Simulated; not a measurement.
# Fe2Cl6, a composed functional: a self-consistent calculation at fixed positions

Program: an electronic-structure code (development build), plane waves with its own PAW datasets. The cell is a known structure type with other elements put in, then strained and with its atoms displaced. It was generated, and needn't be a real material.

## Input

Lengths are in Å, energies in eV and positions fractional. Keys for the starting density, mixing and convergence are left out.

```yaml
crystal:
  lattice:
    - [5.966694, 0.034602, 0.116891]
    - [-2.865151, 1.603653, 5.831019]
    - [2.953381, -5.396642, 0.230297]
  atoms:
    - { symbol: Fe, position: [0.009624, 0.96186, 0.000225] }
    - { symbol: Fe, position: [0.504635, 0.496848, 0.481608] }
    - { symbol: Cl, position: [0.140346, 0.249853, 0.713968] }
    - { symbol: Cl, position: [0.770865, 0.26851, 0.380894] }
    - { symbol: Cl, position: [0.402362, 0.251285, 0.12041] }
    - { symbol: Cl, position: [0.921116, 0.775288, 0.288302] }
    - { symbol: Cl, position: [0.318506, 0.763387, 0.59309] }
    - { symbol: Cl, position: [0.561331, 0.760388, 0.933582] }
kpoints:
  mp_grid: { grid: [4, 3, 4], shift: [0.0, 0.0, 0.0] }
magnetization:
  spin_polarized: false
scf:
  occupations: { method: cold, width: 0.1398 }
  lower_state_search: "off"
hamiltonian:
  pseudopotentials: { kind: paw }
  xc: { exchange: { b88: 0.19, rpbe: 0.81 }, correlation: pbe }
basis:
  ecutwfc: 420
```

## Result

- Free energy: -15472.1267 eV per cell, -1934.0158 eV per atom (its zero depends on the PAW datasets)
- Energy extrapolated to zero smearing: -15472.1230 eV per cell
- Valence electrons: 74
- k-points at the start of the run: 26
- Spin: not polarised

Electrons near each atom are the smooth valence density's integral over a sphere (radii in Å: Fe 1.40, Cl 1.28). The spheres may overlap, only waves up to 11 Å⁻¹ are summed, and the values aren't ionic charges.

| Atom | Electrons |
|---|---|
| Fe 1 | 15.01 |
| Fe 2 | 15.46 |
| Cl 3 | 6.13 |
| Cl 4 | 6.13 |
| Cl 5 | 6.11 |
| Cl 6 | 6.15 |
| Cl 7 | 6.17 |
| Cl 8 | 6.06 |

Long-wave Fourier components of the smooth valence density, as its integral over the cell times exp(-iG·r), in electrons:

| h k l | d, Å | Re | Im |
|---|---|---|---|
| 0 1 0 | 5.935 | 0.61 | 2.96 |
| 0 0 1 | 5.265 | -2.05 | -3.89 |
| 1 0 0 | 5.041 | -2.88 | -2.65 |
| 1 -1 1 | 4.902 | -3.83 | -4.51 |
| 1 0 1 | 4.615 | 28.3 | -1.49 |
| 1 -1 0 | 4.516 | 27.8 | -2.83 |
| 0 1 -1 | 4.497 | 28.3 | 2.35 |
| 0 1 1 | 3.547 | 22.5 | 4.95 |
| 1 1 0 | 3.401 | 22.6 | 0.06 |
| 1 -2 1 | 3.278 | 19.1 | -5.26 |
| 1 0 -1 | 3.102 | 10.6 | -0.88 |
| 1 -1 2 | 3.067 | 15.0 | -0.21 |
| 1 1 1 | 3.028 | 1.85 | 0.39 |
| 2 -1 1 | 2.982 | 11.7 | -0.99 |

This state isn't known to be the ground state.
